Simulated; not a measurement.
# P30La6, a composed functional: a self-consistent calculation at fixed positions

Program: an electronic-structure code (development build), plane waves with its own PAW datasets. The cell is a slab in vacuum. It was generated, and needn't be a real material.

## Input

Lengths are in Å, energies in eV and positions fractional. Keys for the starting density, mixing and convergence are left out.

```yaml
crystal:
  lattice:
    - [5.384908, 0.0, 0.0]
    - [-1.249706, 4.787823, 0.0]
    - [0.0, 0.0, 44.68599323]
  atoms:
    - { symbol: P, position: [0.551085, 0.121107, 0.34173368] }
    - { symbol: P, position: [0.504853, 0.083988, 0.54981298] }
    - { symbol: P, position: [0.532041, 0.03809, 0.76193981] }
    - { symbol: P, position: [0.432189, 0.769751, 0.23409019] }
    - { symbol: P, position: [0.389343, 0.698112, 0.4446993] }
    - { symbol: P, position: [0.372011, 0.615165, 0.65797137] }
    - { symbol: La, position: [0.085533, 0.394383, 0.34279044] }
    - { symbol: La, position: [0.089977, 0.334363, 0.55124559] }
    - { symbol: La, position: [0.064735, 0.253234, 0.7630682] }
    - { symbol: La, position: [0.883021, 0.531745, 0.2326146] }
    - { symbol: La, position: [0.857656, 0.467362, 0.44913026] }
    - { symbol: La, position: [0.830252, 0.391366, 0.65541206] }
    - { symbol: P, position: [0.874735, 0.768166, 0.2943279] }
    - { symbol: P, position: [0.849564, 0.66638, 0.50912865] }
    - { symbol: P, position: [0.822989, 0.602799, 0.71842988] }
    - { symbol: P, position: [0.124356, 0.217928, 0.1902162] }
    - { symbol: P, position: [0.100876, 0.111256, 0.40406553] }
    - { symbol: P, position: [0.039582, 0.051876, 0.61518954] }
    - { symbol: P, position: [0.103076, 0.148531, 0.28124653] }
    - { symbol: P, position: [0.047071, 0.063728, 0.49112416] }
    - { symbol: P, position: [0.056107, 0.032414, 0.70168187] }
    - { symbol: P, position: [0.875852, 0.709545, 0.38538941] }
    - { symbol: P, position: [0.837888, 0.620554, 0.59711173] }
    - { symbol: P, position: [0.795786, 0.572621, 0.8097838] }
    - { symbol: P, position: [0.519416, 0.840979, 0.30997449] }
    - { symbol: P, position: [0.479932, 0.755153, 0.51697428] }
    - { symbol: P, position: [0.469666, 0.680658, 0.72896122] }
    - { symbol: P, position: [0.474631, 0.123715, 0.20517261] }
    - { symbol: P, position: [0.432421, 0.040929, 0.41419406] }
    - { symbol: P, position: [0.417368, 0.995913, 0.62226914] }
    - { symbol: P, position: [0.461372, 0.097821, 0.26776823] }
    - { symbol: P, position: [0.399566, 0.017777, 0.48101333] }
    - { symbol: P, position: [0.407073, 0.987037, 0.69279128] }
    - { symbol: P, position: [0.519039, 0.810458, 0.37756063] }
    - { symbol: P, position: [0.49149, 0.77711, 0.58633769] }
    - { symbol: P, position: [0.47058, 0.690156, 0.79818559] }
kpoints:
  mp_grid: { grid: [4, 4, 1], shift: [0.0, 0.5, 0.0] }
magnetization:
  spin_polarized: false
scf:
  occupations: { method: fermi_dirac }
  lower_state_search: "off"
hamiltonian:
  pseudopotentials: { kind: paw }
  xc: { exchange: { pbe: 0.49, rpw86: 0.51 }, correlation: lyp }
efield:
  axis: 3
  dipole_correction: true
  amplitude: 0.024
basis:
  ecutwfc: 420
```

## Result

- Free energy: -60551.2546 eV per cell, -1681.9793 eV per atom (its zero depends on the PAW datasets)
- Energy extrapolated to zero smearing: -60551.1131 eV per cell
- Valence electrons: 216
- k-points at the start of the run: 8
- Spin: not polarised

Electrons near each atom are the smooth valence density's integral over a sphere (radii in Å: P 1.39, La 1.40). The spheres may overlap, only waves up to 11 Å⁻¹ are summed, and the values aren't ionic charges.

| Atom | Electrons |
|---|---|
| P 1 | 5.12 |
| P 2 | 4.85 |
| P 3 | 4.71 |
| P 4 | 4.88 |
| P 5 | 4.89 |
| P 6 | 4.56 |
| La 7 | 8.22 |
| La 8 | 8.25 |
| La 9 | 8.21 |
| La 10 | 8.22 |
| La 11 | 8.24 |
| La 12 | 8.30 |
| P 13 | 4.96 |
| P 14 | 4.90 |
| P 15 | 4.78 |
| P 16 | 4.36 |
| P 17 | 5.04 |
| P 18 | 4.78 |
| P 19 | 5.01 |
| P 20 | 5.06 |
| P 21 | 4.92 |
| P 22 | 4.86 |
| P 23 | 4.69 |
| P 24 | 4.44 |
| P 25 | 5.13 |
| P 26 | 5.01 |
| P 27 | 4.90 |
| P 28 | 4.73 |
| P 29 | 5.36 |
| P 30 | 5.01 |
| P 31 | 4.92 |
| P 32 | 5.09 |
| P 33 | 4.91 |
| P 34 | 5.08 |
| P 35 | 5.05 |
| P 36 | 4.62 |

Long-wave Fourier components of the smooth valence density, as its integral over the cell times exp(-iG·r), in electrons:

| h k l | d, Å | Re | Im |
|---|---|---|---|
| 0 0 1 | 44.686 | -99.0 | -0.23 |
| 0 0 2 | 22.343 | -38.4 | -0.77 |
| 0 0 3 | 14.895 | 9.19 | 0.03 |
| 0 0 4 | 11.171 | 25.2 | 1.99 |
| 0 0 5 | 8.937 | 10.8 | -0.70 |
| 0 0 6 | 7.448 | -8.64 | -1.61 |
| 0 0 7 | 6.384 | -15.6 | -0.39 |
| 0 0 8 | 5.586 | -0.77 | 1.82 |
| 1 0 0 | 5.210 | 4.63 | 0.13 |
| 1 0 1 | 5.175 | -6.46 | -0.55 |
| 1 0 -1 | 5.175 | -0.55 | 2.45 |
| 1 0 2 | 5.074 | -0.41 | -2.31 |
| 1 0 -2 | 5.074 | 2.15 | -1.37 |
| 0 0 9 | 4.965 | 13.6 | 2.25 |

This state isn't known to be the ground state.
